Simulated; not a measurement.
# I6C2H2, a composed functional: a self-consistent calculation at fixed positions

Program: an electronic-structure code (development build), plane waves with its own PAW datasets. The cell is strained, with displaced atoms. It was generated, and needn't be a real material.

## Input

Lengths are in Å, energies in eV and positions fractional. Keys for the starting density, mixing and convergence are left out.

```yaml
crystal:
  lattice:
    - [3.430304, 5.852112, -0.060406]
    - [-3.581081, 5.939163, -0.059778]
    - [-0.000692, -0.0765, 7.712853]
  atoms:
    - { symbol: I, position: [0.352666, 0.686684, 0.99833] }
    - { symbol: I, position: [0.320875, 0.068429, 0.490033] }
    - { symbol: I, position: [0.94465, 0.361757, 0.020516] }
    - { symbol: I, position: [0.636686, 0.318699, 0.496876] }
    - { symbol: I, position: [0.699192, 0.947296, 0.013461] }
    - { symbol: I, position: [0.054166, 0.648433, 0.506281] }
    - { symbol: C, position: [0.679842, 0.66387, 0.079853] }
    - { symbol: C, position: [0.344789, 0.340888, 0.60127] }
    - { symbol: H, position: [0.687307, 0.637309, 0.258302] }
    - { symbol: H, position: [0.316234, 0.362883, 0.734583] }
kpoints:
  mp_grid: { grid: [3, 3, 3], shift: [0.5, 0.5, 0.5] }
magnetization:
  spin_polarized: false
scf:
  occupations: { method: fermi_dirac }
  lower_state_search: "off"
hamiltonian:
  pseudopotentials: { kind: paw }
  xc: { exchange: { rpbe: 0.72, b88: 0.28 }, correlation: pbe }
basis:
  ecutwfc: 420
```

## Result

- Free energy: -45685.4978 eV per cell, -4568.5498 eV per atom (its zero depends on the PAW datasets)
- Energy extrapolated to zero smearing: -45685.4977 eV per cell
- Valence electrons: 112
- k-points at the start of the run: 14
- Spin: not polarised

Electrons near each atom are the smooth valence density's integral over a sphere (radii in Å: I 1.40, C 1.06, H 0.66). The spheres may overlap, only waves up to 11 Å⁻¹ are summed, and the values aren't ionic charges.

| Atom | Electrons |
|---|---|
| I 1 | 15.08 |
| I 2 | 15.13 |
| I 3 | 15.19 |
| I 4 | 15.16 |
| I 5 | 15.14 |
| I 6 | 15.09 |
| C 7 | 3.75 |
| C 8 | 3.99 |
| H 9 | 0.61 |
| H 10 | 0.93 |

Long-wave Fourier components of the smooth valence density, as its integral over the cell times exp(-iG·r), in electrons:

| h k l | d, Å | Re | Im |
|---|---|---|---|
| 0 0 1 | 7.712 | -0.06 | -3.37 |
| 0 1 0 | 6.093 | -7.57 | -0.46 |
| 1 0 0 | 5.959 | -5.72 | 0.40 |
| 1 1 0 | 5.893 | -5.18 | 3.29 |
| 0 1 -1 | 4.804 | -1.57 | 19.3 |
| 0 1 1 | 4.758 | 2.15 | 16.9 |
| 1 0 -1 | 4.740 | -3.24 | 18.2 |
| 1 1 -1 | 4.729 | 7.03 | -19.5 |
| 1 0 1 | 4.691 | 7.99 | 16.7 |
| 1 1 1 | 4.638 | -4.63 | -15.7 |
| 0 0 2 | 3.856 | 72.4 | -9.18 |
| 1 -1 0 | 3.505 | -23.4 | -1.53 |
| 1 2 0 | 3.465 | -29.6 | 3.56 |
| 2 1 0 | 3.391 | -20.3 | -0.26 |

This state isn't known to be the ground state.
